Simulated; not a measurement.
# Ta2O5, r2SCAN: a self-consistent calculation at fixed positions

Program: an electronic-structure code (development build), plane waves with its own PAW datasets. The cell is strained, with displaced atoms. It was generated, and needn't be a real material.

## Input

Lengths are in Å, energies in eV and positions fractional. Keys for the starting density, mixing and convergence are left out.

```yaml
crystal:
  lattice:
    - [2.57198879, 2.314869, 0.0014478]
    - [2.57436484, -2.31751106, 0.00026283]
    - [1.7988124, -0.00232663, -5.49571523]
  atoms:
    - { symbol: Ta, position: [0.20430405, 0.22048738, 0.72560802] }
    - { symbol: Ta, position: [0.77478047, 0.78002476, 0.26224231] }
    - { symbol: O, position: [0.37468643, 0.02011051, 0.05626352] }
    - { symbol: O, position: [0.96214877, 0.63388214, 0.92772101] }
    - { symbol: O, position: [0.77843002, 0.41372553, 0.67526545] }
    - { symbol: O, position: [0.58952724, 0.2234921, 0.3217562] }
    - { symbol: O, position: [0.2058682, 0.77964537, 0.49040496] }
kpoints:
  mp_grid: { grid: [5, 5, 4], shift: [0.0, 0.0, 0.5] }
magnetization:
  spin_polarized: false
scf:
  occupations: { method: fermi_dirac, width: 0.0749 }
  lower_state_search: "off"
hamiltonian:
  pseudopotentials: { kind: paw }
  xc: r2scan
basis:
  ecutwfc: 500
```

## Result

- Free energy: -22731.8153 eV per cell, -3247.4022 eV per atom (its zero depends on the PAW datasets)
- Energy extrapolated to zero smearing: -22731.8153 eV per cell
- Valence electrons: 56
- k-points at the start of the run: 50
- Spin: not polarised

Electrons near each atom are the smooth valence density's integral over a sphere (radii in Å: Ta 1.40, O 0.95). The spheres may overlap, only waves up to 11 Å⁻¹ are summed, and the values aren't ionic charges.

| Atom | Electrons |
|---|---|
| Ta 1 | 12.46 |
| Ta 2 | 12.27 |
| O 3 | 5.83 |
| O 4 | 5.84 |
| O 5 | 6.18 |
| O 6 | 6.10 |
| O 7 | 5.91 |

Long-wave Fourier components of the smooth valence density, as its integral over the cell times exp(-iG·r), in electrons:

| h k l | d, Å | Re | Im |
|---|---|---|---|
| 0 0 1 | 5.496 | -2.45 | 0.04 |
| 0 1 0 | 3.365 | 1.82 | 0.50 |
| 1 0 0 | 3.362 | 2.52 | 0.55 |
| 0 1 1 | 3.190 | 11.7 | -5.72 |
| 1 0 1 | 3.186 | 10.1 | 7.92 |
| 0 0 2 | 2.748 | -6.26 | 0.16 |
| 0 1 -1 | 2.630 | -6.07 | 7.95 |
| 1 0 -1 | 2.629 | -6.75 | -7.61 |
| 1 1 1 | 2.548 | -1.31 | -0.74 |
| 1 1 0 | 2.446 | -8.51 | -0.46 |
| 0 1 2 | 2.394 | -2.16 | 7.27 |
| 1 0 2 | 2.392 | -1.98 | -7.71 |
| 1 -1 0 | 2.316 | -3.10 | -12.7 |
| 1 1 2 | 2.197 | -3.46 | 0.80 |

This state isn't known to be the ground state.
